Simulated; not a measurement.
# Ba3As3Na3, r2SCAN: a self-consistent calculation at fixed positions

Program: an electronic-structure code (development build), plane waves with its own PAW datasets. The cell is a known structure type with other elements put in, then strained and with its atoms displaced. It was generated, and needn't be a real material.

## Input

Lengths are in Å, energies in eV and positions fractional. Keys for the starting density, mixing and convergence are left out.

```yaml
crystal:
  lattice:
    - [4.019375, 6.98565, 0.186921]
    - [-4.040992, 6.99813, 0.154669]
    - [0.018993, 0.116144, 4.545453]
  atoms:
    - { symbol: Ba, position: [0.580989, 0.415781, 0.530152] }
    - { symbol: Ba, position: [0.410586, 0.000681, 0.519827] }
    - { symbol: Ba, position: [0.002546, 0.583405, 0.508281] }
    - { symbol: As, position: [0.336829, 0.326135, 0.976766] }
    - { symbol: As, position: [0.6844, 0.683699, 0.021866] }
    - { symbol: Na, position: [0.240549, 0.771079, 0.987264] }
    - { symbol: Na, position: [0.776225, 0.981128, 0.003089] }
    - { symbol: Na, position: [0.014201, 0.244517, 0.969906] }
    - { symbol: As, position: [0.995563, 0.97474, 0.49019] }
kpoints:
  mp_grid: { grid: [3, 3, 4], shift: [0.0, 0.5, 0.5] }
magnetization:
  spin_polarized: false
scf:
  occupations: { method: fermi_dirac }
  lower_state_search: "off"
hamiltonian:
  pseudopotentials: { kind: paw }
  xc: r2scan
basis:
  ecutwfc: 500
```

## Result

- Free energy: -36961.9142 eV per cell, -4106.8794 eV per atom (its zero depends on the PAW datasets)
- Energy extrapolated to zero smearing: -36961.9141 eV per cell
- Valence electrons: 102
- k-points at the start of the run: 18
- Spin: not polarised

Electrons near each atom are the smooth valence density's integral over a sphere (radii in Å: Ba 1.40, As 1.40, Na 1.40). The spheres may overlap, only waves up to 11 Å⁻¹ are summed, and the values aren't ionic charges.

| Atom | Electrons |
|---|---|
| Ba 1 | 7.37 |
| Ba 2 | 7.40 |
| Ba 3 | 7.42 |
| As 4 | 14.14 |
| As 5 | 14.13 |
| Na 6 | 8.33 |
| Na 7 | 8.38 |
| Na 8 | 8.31 |
| As 9 | 14.09 |

Long-wave Fourier components of the smooth valence density, as the integral over the cell of the density times exp(-iG·r), in electrons:

| h k l | d, Å | Re | Im |
|---|---|---|---|
| 0 1 0 | 6.992 | 5.58 | 3.48 |
| 1 1 0 | 6.985 | -0.43 | 3.72 |
| 1 0 0 | 6.971 | 5.57 | -0.05 |
| 0 0 1 | 4.541 | 17.6 | 3.36 |
| 1 2 0 | 4.038 | 22.2 | 5.68 |
| 1 -1 0 | 4.030 | 25.5 | 0.67 |
| 2 1 0 | 4.026 | 20.2 | -4.49 |
| 1 1 1 | 3.897 | -15.7 | -1.10 |
| 1 0 1 | 3.862 | -6.65 | -0.64 |
| 0 1 1 | 3.840 | -5.45 | -1.90 |
| 0 1 -1 | 3.778 | -13.8 | 0.63 |
| 1 0 -1 | 3.750 | -13.8 | 0.69 |
| 1 1 -1 | 3.723 | -13.7 | -1.38 |
| 0 2 0 | 3.496 | -1.57 | 7.33 |

This state isn't known to be the ground state.
